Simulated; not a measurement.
# Pb4As2O6Cl4Se, PBE: a self-consistent calculation at fixed positions

Program: an electronic-structure code (development build), plane waves with its own PAW datasets. The cell is a crystal's, with a point defect. It was generated, and needn't be a real material.

## Input

Lengths are in Å, energies in eV and positions fractional. Keys for the starting density, mixing and convergence are left out.

```yaml
crystal:
  lattice:
    - [6.623116, -0.018115, -0.019457]
    - [-0.015614, 5.666834, -0.010017]
    - [-0.143837, -0.016532, 9.514532]
  atoms:
    - { symbol: Pb, position: [0.292671, 0.253719, 0.439126] }
    - { symbol: Pb, position: [0.708559, 0.763911, 0.558726] }
    - { symbol: Pb, position: [0.527078, 0.254148, 0.843509] }
    - { symbol: Pb, position: [0.467726, 0.754778, 0.161559] }
    - { symbol: As, position: [0.773889, 0.240774, 0.317743] }
    - { symbol: As, position: [0.224059, 0.755684, 0.682619] }
    - { symbol: O, position: [0.751046, 0.245554, 0.124707] }
    - { symbol: O, position: [0.259227, 0.751349, 0.879313] }
    - { symbol: O, position: [0.592402, 0.016855, 0.348969] }
    - { symbol: O, position: [0.401286, 0.509249, 0.644437] }
    - { symbol: O, position: [0.398752, 0.987093, 0.651457] }
    - { symbol: O, position: [0.598622, 0.48587, 0.352113] }
    - { symbol: Cl, position: [0.242674, 0.247119, 0.100415] }
    - { symbol: Cl, position: [0.752745, 0.751827, 0.900072] }
    - { symbol: Cl, position: [0.884351, 0.249168, 0.653818] }
    - { symbol: Cl, position: [0.111089, 0.753208, 0.340841] }
    - { symbol: Se, position: [0.110123, 0.344829, 0.850498] }
kpoints:
  mp_grid: { grid: [3, 3, 2], shift: [0.5, 0.5, 0.0] }
magnetization:
  spin_polarized: false
scf:
  occupations: { method: fermi_dirac }
  lower_state_search: "off"
hamiltonian:
  pseudopotentials: { kind: paw }
  xc: pbe
basis:
  ecutwfc: 420
```

## Result

- Free energy: -70529.5838 eV per cell, -4148.7990 eV per atom (its zero depends on the PAW datasets)
- Energy extrapolated to zero smearing: -70529.4810 eV per cell
- Valence electrons: 166
- k-points at the start of the run: 10
- Spin: not polarised

Electrons near each atom are the smooth valence density's integral over a sphere (radii in Å: Pb 1.40, As 1.40, O 0.95, Cl 1.28, Se 1.40). The spheres may overlap, only waves up to 11 Å⁻¹ are summed, and the values aren't ionic charges.

| Atom | Electrons |
|---|---|
| Pb 1 | 11.77 |
| Pb 2 | 11.76 |
| Pb 3 | 11.79 |
| Pb 4 | 11.73 |
| As 5 | 14.97 |
| As 6 | 14.87 |
| O 7 | 5.52 |
| O 8 | 5.49 |
| O 9 | 5.70 |
| O 10 | 5.63 |
| O 11 | 5.69 |
| O 12 | 5.64 |
| Cl 13 | 6.12 |
| Cl 14 | 6.14 |
| Cl 15 | 6.19 |
| Cl 16 | 6.17 |
| Se 17 | 14.66 |

Long-wave Fourier components of the smooth valence density, as its integral over the cell times exp(-iG·r), in electrons:

| h k l | d, Å | Re | Im |
|---|---|---|---|
| 0 0 1 | 9.514 | -14.8 | 11.5 |
| 1 0 0 | 6.622 | -23.4 | -9.55 |
| 0 1 0 | 5.667 | -5.39 | -11.7 |
| 1 0 -1 | 5.482 | -19.7 | -13.8 |
| 1 0 1 | 5.390 | 28.5 | 3.21 |
| 0 1 -1 | 4.876 | 5.15 | 0.05 |
| 0 1 1 | 4.861 | -15.2 | -12.9 |
| 0 0 2 | 4.757 | -20.4 | 13.2 |
| 1 -1 0 | 4.317 | -14.8 | 13.5 |
| 1 1 0 | 4.294 | 3.83 | -2.32 |
| 1 -1 -1 | 3.945 | -5.16 | 4.76 |
| 1 1 -1 | 3.935 | 4.13 | 6.56 |
| 1 -1 1 | 3.918 | -3.84 | 8.43 |
| 1 0 -2 | 3.897 | 5.76 | -5.20 |

This state isn't known to be the ground state.
